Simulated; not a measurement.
# C6Al4Zr3, PBE: a self-consistent calculation at fixed positions

Program: an electronic-structure code (development build), plane waves with its own PAW datasets. The cell is disordered. It was generated, and needn't be a real material.

## Input

Lengths are in Å, energies in eV and positions fractional. Keys for the starting density, mixing and convergence are left out.

```yaml
crystal:
  lattice:
    - [5.545243, 0.569244, -0.318379]
    - [-1.35927, 5.564188, -0.209246]
    - [-0.632579, 0.128201, 5.454045]
  atoms:
    - { symbol: C, position: [0.953402, 0.208747, 0.177403] }
    - { symbol: Al, position: [0.133365, 0.604159, 0.847031] }
    - { symbol: C, position: [0.515126, 0.134083, 0.23121] }
    - { symbol: Zr, position: [0.900118, 0.019466, 0.571654] }
    - { symbol: C, position: [0.279107, 0.327178, 0.23041] }
    - { symbol: Al, position: [0.756434, 0.354707, 0.863166] }
    - { symbol: C, position: [0.177074, 0.132454, 0.960942] }
    - { symbol: C, position: [0.657927, 0.989371, 0.9072] }
    - { symbol: Al, position: [0.96345, 0.848815, 0.106113] }
    - { symbol: C, position: [0.369301, 0.896007, 0.017479] }
    - { symbol: Al, position: [0.333036, 0.315594, 0.676199] }
    - { symbol: Zr, position: [0.354713, 0.801845, 0.470587] }
    - { symbol: Zr, position: [0.757042, 0.506166, 0.388024] }
kpoints:
  mp_grid: { grid: [4, 3, 4], shift: [0.0, 0.5, 0.0] }
magnetization:
  spin_polarized: false
scf:
  occupations: { method: fermi_dirac }
  lower_state_search: "off"
hamiltonian:
  pseudopotentials: { kind: paw }
  xc: pbe
basis:
  ecutwfc: 420
```

## Result

- Free energy: -16192.4026 eV per cell, -1245.5694 eV per atom (its zero depends on the PAW datasets)
- Energy extrapolated to zero smearing: -16192.2940 eV per cell
- Valence electrons: 72
- k-points at the start of the run: 26
- Spin: not polarised

Electrons near each atom are the smooth valence density's integral over a sphere (radii in Å: C 1.06, Al 1.40, Zr 1.40). The spheres may overlap, only waves up to 11 Å⁻¹ are summed, and the values aren't ionic charges.

| Atom | Electrons |
|---|---|
| C 1 | 3.68 |
| Al 2 | 2.54 |
| C 3 | 3.56 |
| Zr 4 | 10.21 |
| C 5 | 3.57 |
| Al 6 | 2.65 |
| C 7 | 3.77 |
| C 8 | 3.61 |
| Al 9 | 2.80 |
| C 10 | 3.70 |
| Al 11 | 2.44 |
| Zr 12 | 10.09 |
| Zr 13 | 10.11 |

Long-wave Fourier components of the smooth valence density, as its integral over the cell times exp(-iG·r), in electrons:

| h k l | d, Å | Re | Im |
|---|---|---|---|
| 0 1 0 | 5.679 | 10.6 | -1.30 |
| 1 0 0 | 5.454 | 1.20 | 2.26 |
| 0 0 1 | 5.413 | -10.3 | -7.59 |
| 1 -1 0 | 4.227 | -2.84 | 1.80 |
| 1 0 -1 | 4.213 | -0.93 | -9.15 |
| 0 1 -1 | 3.937 | 6.13 | -13.7 |
| 0 1 1 | 3.901 | 0.27 | -1.21 |
| 1 1 0 | 3.694 | 5.18 | -9.13 |
| 1 0 1 | 3.554 | -1.07 | -2.07 |
| 1 -1 -1 | 3.551 | 5.88 | -2.26 |
| 1 1 -1 | 3.237 | -3.64 | 1.16 |
| 1 -1 1 | 3.148 | -5.21 | 2.49 |
| 1 1 1 | 2.894 | -13.7 | 6.28 |
| 0 2 0 | 2.840 | 5.13 | 1.10 |

This state isn't known to be the ground state.
